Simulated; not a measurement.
# O6TlCs3, PBE: a self-consistent calculation at fixed positions

Program: an electronic-structure code (development build), plane waves with its own PAW datasets. The cell is a slab in vacuum. It was generated, and needn't be a real material.

## Input

Lengths are in Å, energies in eV and positions fractional. Keys for the starting density, mixing and convergence are left out.

```yaml
crystal:
  lattice:
    - [6.588698, 0.0, 0.0]
    - [3.162494, 5.719989, 0.0]
    - [0.0, 0.0, 18.184106]
  atoms:
    - { symbol: O, position: [0.260981, 0.963372, 0.033299] }
    - { symbol: O, position: [0.859329, 0.159499, 0.119729] }
    - { symbol: O, position: [0.675842, 0.960106, 0.034874] }
    - { symbol: O, position: [0.723026, 0.457516, 0.240615] }
    - { symbol: Tl, position: [0.994916, 0.952413, 0.026352] }
    - { symbol: O, position: [0.121723, 0.658278, 0.097325] }
    - { symbol: O, position: [0.497864, 0.90223, 0.265046] }
    - { symbol: Cs, position: [0.31017, 0.308774, 0.176032] }
    - { symbol: Cs, position: [0.971345, 0.96294, 0.247706] }
    - { symbol: Cs, position: [0.673646, 0.612801, 0.102136] }
kpoints:
  mp_grid: { grid: [3, 3, 1], shift: [0.5, 0.0, 0.0] }
magnetization:
  spin_polarized: false
scf:
  occupations: { method: fermi_dirac }
  lower_state_search: "off"
hamiltonian:
  pseudopotentials: { kind: paw }
  xc: pbe
basis:
  ecutwfc: 420
```

## Result

- Free energy: -31844.2571 eV per cell, -3184.4257 eV per atom (its zero depends on the PAW datasets)
- Energy extrapolated to zero smearing: -31843.9782 eV per cell
- Valence electrons: 76
- k-points at the start of the run: 5
- Spin: not polarised

Electrons near each atom are the smooth valence density's integral over a sphere (radii in Å: O 0.95, Tl 1.40, Cs 1.40). The spheres may overlap, only waves up to 11 Å⁻¹ are summed, and the values aren't ionic charges.

| Atom | Electrons |
|---|---|
| O 1 | 5.58 |
| O 2 | 5.46 |
| O 3 | 5.38 |
| O 4 | 5.24 |
| Tl 5 | 11.92 |
| O 6 | 5.45 |
| O 7 | 5.22 |
| Cs 8 | 6.69 |
| Cs 9 | 6.71 |
| Cs 10 | 6.70 |

Long-wave Fourier components of the smooth valence density, as its integral over the cell times exp(-iG·r), in electrons:

| h k l | d, Å | Re | Im |
|---|---|---|---|
| 0 0 1 | 18.184 | 44.2 | -45.7 |
| 0 0 2 | 9.092 | 2.49 | -33.7 |
| 0 0 3 | 6.061 | 4.95 | -9.26 |
| 1 0 0 | 5.766 | 9.41 | 6.57 |
| 0 1 0 | 5.720 | 19.1 | 7.28 |
| 1 1 0 | 5.652 | 11.1 | -0.90 |
| 1 0 1 | 5.496 | 15.9 | 0.19 |
| 1 0 -1 | 5.496 | 4.94 | 3.44 |
| 0 1 1 | 5.456 | 15.6 | 1.68 |
| 0 1 -1 | 5.456 | 13.5 | 10.8 |
| 1 1 1 | 5.397 | 6.41 | -0.85 |
| 1 1 -1 | 5.397 | 11.9 | 7.19 |
| 1 0 2 | 4.869 | 11.2 | -9.24 |
| 1 0 -2 | 4.869 | 7.46 | 3.06 |

This state isn't known to be the ground state.
